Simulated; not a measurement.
# Cu4S8Y4, r2SCAN: a self-consistent calculation at fixed positions

Program: an electronic-structure code (development build), plane waves with its own PAW datasets. The cell is a slab in vacuum. It was generated, and needn't be a real material.

## Input

Lengths are in Å, energies in eV and positions fractional. Keys for the starting density, mixing and convergence are left out.

```yaml
crystal:
  lattice:
    - [6.174112, 0.0, 0.0]
    - [0.103725, -13.626275, 0.0]
    - [0.0, 0.0, 20.63313239]
  atoms:
    - { symbol: Cu, position: [0.402111, 0.631915, 0.57763003] }
    - { symbol: Cu, position: [0.892115, 0.947324, 0.41195878] }
    - { symbol: Cu, position: [0.132487, 0.091594, 0.48987165] }
    - { symbol: Cu, position: [0.60591, 0.496242, 0.50770147] }
    - { symbol: S, position: [0.790239, 0.618569, 0.58804122] }
    - { symbol: S, position: [0.247691, 0.966745, 0.41199534] }
    - { symbol: S, position: [0.740536, 0.069668, 0.4908326] }
    - { symbol: S, position: [0.270568, 0.509496, 0.50202402] }
    - { symbol: "Y", position: [0.508594, 0.914485, 0.52418402] }
    - { symbol: "Y", position: [0.989501, 0.657535, 0.47218393] }
    - { symbol: "Y", position: [0.999602, 0.375317, 0.42410701] }
    - { symbol: "Y", position: [0.51963, 0.205782, 0.56460293] }
    - { symbol: S, position: [0.25974, 0.768868, 0.54676138] }
    - { symbol: S, position: [0.73552, 0.820129, 0.44383875] }
    - { symbol: S, position: [0.288337, 0.234198, 0.45871878] }
    - { symbol: S, position: [0.793357, 0.352727, 0.53883157] }
kpoints:
  mp_grid: { grid: [3, 2, 1], shift: [0.0, 0.0, 0.0] }
magnetization:
  spin_polarized: false
scf:
  occupations: { method: methfessel_paxton, width: 0.2233 }
  lower_state_search: "off"
hamiltonian:
  pseudopotentials: { kind: paw }
  xc: r2scan
efield:
  axis: 3
  dipole_correction: true
basis:
  ecutwfc: 500
```

## Result

- Free energy: -49220.1088 eV per cell, -3076.2568 eV per atom (its zero depends on the PAW datasets)
- Energy extrapolated to zero smearing: -49220.1131 eV per cell
- Valence electrons: 168
- k-points at the start of the run: 4
- Spin: not polarised

Electrons near each atom are the smooth valence density's integral over a sphere (radii in Å: Cu 1.40, S 1.32, Y 1.40). The spheres may overlap, only waves up to 11 Å⁻¹ are summed, and the values aren't ionic charges.

| Atom | Electrons |
|---|---|
| Cu 1 | 18.52 |
| Cu 2 | 18.68 |
| Cu 3 | 18.42 |
| Cu 4 | 18.65 |
| S 5 | 5.20 |
| S 6 | 5.27 |
| S 7 | 5.35 |
| S 8 | 5.47 |
| Y 9 | 8.85 |
| Y 10 | 8.74 |
| Y 11 | 8.68 |
| Y 12 | 8.77 |
| S 13 | 5.46 |
| S 14 | 5.52 |
| S 15 | 5.36 |
| S 16 | 5.32 |

Long-wave Fourier components of the smooth valence density, as its integral over the cell times exp(-iG·r), in electrons:

| h k l | d, Å | Re | Im |
|---|---|---|---|
| 0 0 1 | 20.633 | -156 | -2.98 |
| 0 1 0 | 13.626 | 1.94 | 10.0 |
| 0 1 1 | 11.370 | -5.50 | -25.6 |
| 0 1 -1 | 11.370 | 3.53 | 10.3 |
| 0 0 2 | 10.317 | 123 | 4.34 |
| 0 1 2 | 8.225 | 6.32 | 31.8 |
| 0 1 -2 | 8.225 | -9.25 | -28.8 |
| 0 0 3 | 6.878 | -79.8 | -3.29 |
| 0 2 0 | 6.813 | 29.6 | -16.9 |
| 0 2 1 | 6.470 | -8.72 | 5.68 |
| 0 2 -1 | 6.470 | -47.2 | 28.0 |
| 1 0 0 | 6.174 | -2.86 | 0.65 |
| 0 1 3 | 6.140 | -4.78 | -27.1 |
| 0 1 -3 | 6.140 | 13.4 | 39.6 |

This state isn't known to be the ground state.
